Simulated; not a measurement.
# O4YIrBi2, r2SCAN with spin-orbit coupling: a self-consistent calculation at fixed positions

Program: an electronic-structure code (development build), plane waves with its own PAW datasets. The cell is a known structure type with other elements put in, at an estimated volume. It was generated, and needn't be a real material.

## Input

Lengths are in Å, energies in eV and positions fractional. Keys for the starting density, mixing and convergence are left out.

```yaml
crystal:
  lattice:
    - [3.747121, 0.0, 0.0]
    - [0.0, 3.747121, 0.0]
    - [0.0, 0.0, 8.649149]
  atoms:
    - { symbol: O, position: [0.5, 0.0, 0.846] }
    - { symbol: O, position: [0.0, 0.5, 0.846] }
    - { symbol: O, position: [0.5, 0.0, 0.154] }
    - { symbol: O, position: [0.0, 0.5, 0.154] }
    - { symbol: "Y", position: [0.0, 0.0, 0.0] }
    - { symbol: Ir, position: [0.0, 0.0, 0.5], spin: 1, spin_axis: [1.0, 0.0, 0.0] }
    - { symbol: Bi, position: [0.5, 0.5, 0.7193] }
    - { symbol: Bi, position: [0.5, 0.5, 0.2807] }
kpoints:
  mp_grid: { grid: [5, 5, 2], shift: [0.0, 0.0, 0.5] }
magnetization:
  noncollinear: true
  spin_orbit: true
scf:
  occupations: { method: methfessel_paxton, width: 0.1567 }
hamiltonian:
  pseudopotentials: { kind: paw_fr }
  xc: r2scan
basis:
  ecutwfc: 500
```

## Result

- Free energy: -42807.2968 eV per cell, -5350.9121 eV per atom (its zero depends on the PAW datasets)
- Energy extrapolated to zero smearing: -42807.2979 eV per cell
- Valence electrons: 82
- k-points at the start of the run: 9
- Spin: spinor wavefunctions
- Total spin moment of the cell: about (1.9, 0.0, 0.0) μB

Electrons near each atom are the smooth valence density's integral over a sphere (radii in Å: O 0.95, Y 1.40, Ir 1.40, Bi 1.40). The spheres may overlap, only waves up to 11 Å⁻¹ are summed, and the values aren't ionic charges. The spin moments are the program's own, under a smooth weight round each atom that overlaps its neighbours', so an atom can show some of a neighbour's spin and they needn't add up to the total.

| Atom | Electrons | Spin moment (x, y, z), μB |
|---|---|---|
| O 1 | 5.80 | 0.03, 0.00, 0.00 |
| O 2 | 5.80 | 0.03, 0.00, 0.00 |
| O 3 | 5.80 | 0.03, 0.00, 0.00 |
| O 4 | 5.80 | 0.03, 0.00, 0.00 |
| Y 5 | 9.10 | 0.00, 0.00, 0.00 |
| Ir 6 | 15.57 | 1.20, 0.00, 0.00 |
| Bi 7 | 12.91 | 0.02, 0.00, 0.00 |
| Bi 8 | 12.91 | 0.02, 0.00, 0.00 |

Long-wave Fourier components of the smooth valence density, as its integral over the cell times exp(-iG·r), in electrons:

| h k l | d, Å | Re | Im |
|---|---|---|---|
| 0 0 1 | 8.649 | 1.94 | 0.00 |
| 0 0 2 | 4.325 | -6.69 | 0.00 |
| 0 1 0 | 3.747 | -0.61 | 0.00 |
| 1 0 0 | 3.747 | -0.62 | 0.00 |
| 0 1 1 | 3.438 | -1.49 | 0.00 |
| 0 1 -1 | 3.438 | -1.49 | 0.00 |
| 1 0 1 | 3.438 | -1.48 | 0.00 |
| 1 0 -1 | 3.438 | -1.48 | 0.00 |
| 0 0 3 | 2.883 | -13.5 | 0.00 |
| 0 1 2 | 2.832 | 28.0 | 0.00 |
| 0 1 -2 | 2.832 | 28.0 | 0.00 |
| 1 0 2 | 2.832 | 28.0 | 0.00 |
| 1 0 -2 | 2.832 | 28.0 | 0.00 |
| 1 1 0 | 2.650 | 10.1 | 0.00 |

This state isn't known to be the ground state.
